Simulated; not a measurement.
# RbBr, r2SCAN: a self-consistent calculation at fixed positions

Program: an electronic-structure code (development build), plane waves with its own PAW datasets. The cell matches entry 9009737 of the Crystallography Open Database, at 0.970 times its volume per atom.

## Input

Lengths are in Å, energies in eV and positions fractional. Keys for the starting density, mixing and convergence are left out.

```yaml
crystal:
  lattice:
    - [0.0, 3.40307247, 3.40307247]
    - [3.40307247, 0.0, 3.40307247]
    - [3.40307247, 3.40307247, 0.0]
  atoms:
    - { symbol: Rb, position: [0.0, 0.0, 0.0] }
    - { symbol: Br, position: [0.5, 0.5, 0.5] }
kpoints:
  mp_grid: { grid: [5, 5, 5], shift: [0.0, 0.0, 0.0] }
magnetization:
  spin_polarized: false
scf:
  occupations: { method: fermi_dirac }
  lower_state_search: "off"
hamiltonian:
  pseudopotentials: { kind: paw }
  xc: r2scan
basis:
  ecutwfc: 500
```

## Result

- Free energy: -6074.8225 eV per cell, -3037.4112 eV per atom (its zero depends on the PAW datasets)
- Energy extrapolated to zero smearing: -6074.8225 eV per cell
- Valence electrons: 16
- k-points at the start of the run: 10
- Spin: not polarised

Electrons near each atom are the smooth valence density's integral over a sphere (radii in Å: Rb 1.40, Br 1.40). The spheres may overlap, only waves up to 11 Å⁻¹ are summed, and the values aren't ionic charges.

| Atom | Electrons |
|---|---|
| Rb 1 | 7.47 |
| Br 2 | 6.13 |

Long-wave Fourier components of the smooth valence density, as its integral over the cell times exp(-iG·r), in electrons:

| h k l | d, Å | Re | Im |
|---|---|---|---|
| 0 0 1 | 3.929 | 1.19 | 0.00 |
| 0 1 0 | 3.929 | 1.19 | 0.00 |
| 1 0 0 | 3.929 | 1.19 | 0.00 |
| 1 1 1 | 3.929 | 1.19 | 0.00 |
| 0 1 1 | 3.403 | 8.45 | 0.00 |
| 1 0 1 | 3.403 | 8.45 | 0.00 |
| 1 1 0 | 3.403 | 8.45 | 0.00 |
| 1 2 1 | 2.406 | 4.57 | 0.00 |
| 2 1 1 | 2.406 | 4.57 | 0.00 |
| 0 1 -1 | 2.406 | 4.57 | 0.00 |
| 1 0 -1 | 2.406 | 4.57 | 0.00 |
| 1 1 2 | 2.406 | 4.57 | 0.00 |
| 1 -1 0 | 2.406 | 4.57 | 0.00 |
| 0 1 2 | 2.052 | 1.17 | 0.00 |

This state isn't known to be the ground state.
